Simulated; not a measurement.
# Ni2Sb2, r2SCAN: a self-consistent calculation at fixed positions

Program: an electronic-structure code (development build), plane waves with its own PAW datasets. The cell is strained, with displaced atoms. It was generated, and needn't be a real material.

## Input

Lengths are in Å, energies in eV and positions fractional. Keys for the starting density, mixing and convergence are left out.

```yaml
crystal:
  lattice:
    - [3.955798, -0.066733, -0.044924]
    - [-2.035691, 3.472573, -0.127014]
    - [-0.058608, -0.225175, 5.271573]
  atoms:
    - { symbol: Ni, position: [0.988784, 0.995395, 0.977716] }
    - { symbol: Ni, position: [0.037726, 0.003398, 0.485882] }
    - { symbol: Sb, position: [0.335676, 0.660262, 0.229256] }
    - { symbol: Sb, position: [0.678985, 0.333752, 0.743406] }
kpoints:
  mp_grid: { grid: [5, 5, 4], shift: [0.0, 0.5, 0.5] }
magnetization:
  spin_polarized: false
scf:
  occupations: { method: fermi_dirac }
  lower_state_search: "off"
hamiltonian:
  pseudopotentials: { kind: paw }
  xc: r2scan
basis:
  ecutwfc: 500
```

## Result

- Free energy: -24689.6718 eV per cell, -6172.4179 eV per atom (its zero depends on the PAW datasets)
- Energy extrapolated to zero smearing: -24689.6413 eV per cell
- Valence electrons: 66
- k-points at the start of the run: 50
- Spin: not polarised

Electrons near each atom are the smooth valence density's integral over a sphere (radii in Å: Ni 1.38, Sb 1.40). The spheres may overlap, only waves up to 11 Å⁻¹ are summed, and the values aren't ionic charges.

| Atom | Electrons |
|---|---|
| Ni 1 | 17.87 |
| Ni 2 | 17.78 |
| Sb 3 | 13.19 |
| Sb 4 | 13.21 |

Long-wave Fourier components of the smooth valence density, as its integral over the cell times exp(-iG·r), in electrons:

| h k l | d, Å | Re | Im |
|---|---|---|---|
| 0 0 1 | 5.256 | 0.99 | 0.93 |
| 1 -1 0 | 3.478 | 18.7 | -1.86 |
| 0 1 0 | 3.428 | 18.8 | -0.08 |
| 1 0 0 | 3.374 | 19.2 | -1.95 |
| 0 1 -1 | 2.992 | -15.5 | 1.03 |
| 1 -1 1 | 2.931 | 14.4 | 4.49 |
| 1 0 -1 | 2.925 | 15.5 | 1.45 |
| 1 -1 -1 | 2.871 | -14.3 | 4.97 |
| 0 1 1 | 2.764 | 13.5 | 2.76 |
| 1 0 1 | 2.760 | -15.0 | 4.12 |
| 0 0 2 | 2.628 | 9.30 | 3.09 |
| 0 1 -2 | 2.179 | 27.5 | -5.88 |
| 1 0 -2 | 2.140 | 27.8 | -8.30 |
| 1 -1 2 | 2.119 | 28.7 | 3.81 |

This state isn't known to be the ground state.
